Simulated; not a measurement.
# Ag4Se6Ge2, r2SCAN: a self-consistent calculation at fixed positions

Program: an electronic-structure code (development build), plane waves with its own PAW datasets. The cell is a known structure type with other elements put in, then strained and with its atoms displaced. It was generated, and needn't be a real material.

## Input

Lengths are in Å, energies in eV and positions fractional. Keys for the starting density, mixing and convergence are left out.

```yaml
crystal:
  lattice:
    - [6.007443, 3.535572, -0.020146]
    - [6.13485, -3.747785, -0.077073]
    - [0.052307, -0.051017, -6.613319]
  atoms:
    - { symbol: Ag, position: [0.987713, 0.29473, 0.036514] }
    - { symbol: Ag, position: [0.00182, 0.689771, 0.524145] }
    - { symbol: Ag, position: [0.689517, 0.003594, 0.038124] }
    - { symbol: Ag, position: [0.311742, 0.994485, 0.539065] }
    - { symbol: Se, position: [0.317504, 0.670014, 0.703485] }
    - { symbol: Se, position: [0.687673, 0.316372, 0.197296] }
    - { symbol: Se, position: [0.93427, 0.337831, 0.596764] }
    - { symbol: Se, position: [0.050251, 0.661592, 0.097859] }
    - { symbol: Se, position: [0.659135, 0.046962, 0.591034] }
    - { symbol: Se, position: [0.340927, 0.95243, 0.099524] }
    - { symbol: Ge, position: [0.400553, 0.602603, 0.048066] }
    - { symbol: Ge, position: [0.598888, 0.401079, 0.55492] }
kpoints:
  mp_grid: { grid: [3, 3, 3], shift: [0.0, 0.0, 0.0] }
magnetization:
  spin_polarized: false
scf:
  occupations: { method: tetrahedron }
  lower_state_search: "off"
hamiltonian:
  pseudopotentials: { kind: paw }
  xc: r2scan
basis:
  ecutwfc: 500
```

## Result

- Free energy: -71890.0885 eV per cell, -5990.8407 eV per atom (its zero depends on the PAW datasets)
- Valence electrons: 200
- k-points at the start of the run: 14
- Spin: not polarised

Electrons near each atom are the smooth valence density's integral over a sphere (radii in Å: Ag 1.40, Se 1.40, Ge 1.40). The spheres may overlap, only waves up to 11 Å⁻¹ are summed, and the values aren't ionic charges.

| Atom | Electrons |
|---|---|
| Ag 1 | 18.13 |
| Ag 2 | 18.04 |
| Ag 3 | 18.06 |
| Ag 4 | 18.03 |
| Se 5 | 15.35 |
| Se 6 | 15.40 |
| Se 7 | 15.22 |
| Se 8 | 15.12 |
| Se 9 | 15.10 |
| Se 10 | 15.11 |
| Ge 11 | 13.26 |
| Ge 12 | 13.37 |

Long-wave Fourier components of the smooth valence density, as its integral over the cell times exp(-iG·r), in electrons:

| h k l | d, Å | Re | Im |
|---|---|---|---|
| 0 0 1 | 6.612 | -0.01 | -1.26 |
| 0 1 0 | 6.340 | 2.79 | -0.62 |
| 1 0 0 | 6.149 | 1.04 | 2.65 |
| 1 1 0 | 6.068 | 18.7 | -0.56 |
| 0 1 1 | 4.626 | -5.45 | -1.02 |
| 0 1 -1 | 4.529 | 7.86 | 2.47 |
| 1 0 -1 | 4.514 | -7.82 | 0.09 |
| 1 1 1 | 4.506 | 2.67 | 0.07 |
| 1 0 1 | 4.492 | 8.18 | -4.08 |
| 1 1 -1 | 4.436 | 1.60 | -2.59 |
| 1 -1 0 | 3.640 | -69.1 | 0.39 |
| 1 2 0 | 3.589 | -77.6 | -4.47 |
| 2 1 0 | 3.485 | -63.8 | -0.27 |
| 0 0 2 | 3.306 | 62.3 | -91.4 |

This state isn't known to be the ground state.
